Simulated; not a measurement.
# S2KRh2, r2SCAN with spin-orbit coupling: a self-consistent calculation at fixed positions

Program: an electronic-structure code (development build), plane waves with its own PAW datasets. The cell is a known structure type with other elements put in, at an estimated volume. It was generated, and needn't be a real material.

## Input

Lengths are in Å, energies in eV and positions fractional. Keys for the starting density, mixing and convergence are left out.

```yaml
crystal:
  lattice:
    - [0.0, 3.896214, 0.0]
    - [3.896214, 0.0, 0.0]
    - [1.948107, 1.948107, -6.592526]
  atoms:
    - { symbol: S, position: [0.36, 0.36, 0.28] }
    - { symbol: S, position: [0.64, 0.64, 0.72] }
    - { symbol: K, position: [0.0, 0.0, 0.0] }
    - { symbol: Rh, position: [0.75, 0.25, 0.5], spin: 1, spin_axis: [0.27265, 0.27265, -0.92267] }
    - { symbol: Rh, position: [0.25, 0.75, 0.5], spin: 1, spin_axis: [0.27265, 0.27265, -0.92267] }
kpoints:
  mp_grid: { grid: [5, 5, 3], shift: [0.0, 0.0, 0.0] }
magnetization:
  noncollinear: true
  spin_orbit: true
scf:
  occupations: { method: fermi_dirac }
hamiltonian:
  pseudopotentials: { kind: paw_fr }
  xc: r2scan
basis:
  ecutwfc: 500
```

## Result

- Free energy: -16172.7904 eV per cell, -3234.5581 eV per atom (its zero depends on the PAW datasets)
- Energy extrapolated to zero smearing: -16172.7130 eV per cell
- Valence electrons: 55
- k-points at the start of the run: 24
- Spin: spinor wavefunctions, with every site's spin moment under 0.01 μB

Electrons near each atom are the smooth valence density's integral over a sphere (radii in Å: S 1.32, K 1.40, Rh 1.40). The spheres may overlap, only waves up to 11 Å⁻¹ are summed, and the values aren't ionic charges.

| Atom | Electrons |
|---|---|
| S 1 | 5.46 |
| S 2 | 5.46 |
| K 3 | 7.84 |
| Rh 4 | 16.37 |
| Rh 5 | 16.37 |

Long-wave Fourier components of the smooth valence density, as its integral over the cell times exp(-iG·r), in electrons:

| h k l | d, Å | Re | Im |
|---|---|---|---|
| 0 0 1 | 6.593 | -24.8 | 0.00 |
| 0 1 0 | 3.736 | 1.46 | 0.00 |
| 0 1 1 | 3.736 | 1.46 | 0.00 |
| 1 0 0 | 3.736 | 1.46 | 0.00 |
| 1 0 1 | 3.736 | 1.46 | 0.00 |
| 0 0 2 | 3.296 | 22.8 | 0.00 |
| 0 1 2 | 2.916 | 9.12 | 0.00 |
| 0 1 -1 | 2.916 | 9.12 | 0.00 |
| 1 0 2 | 2.916 | 9.12 | 0.00 |
| 1 0 -1 | 2.916 | 9.12 | 0.00 |
| 1 1 1 | 2.755 | -10.8 | 0.00 |
| 1 -1 0 | 2.755 | -10.8 | 0.00 |
| 1 1 0 | 2.542 | 21.9 | 0.00 |
| 1 1 2 | 2.542 | 21.9 | 0.00 |

This state isn't known to be the ground state.
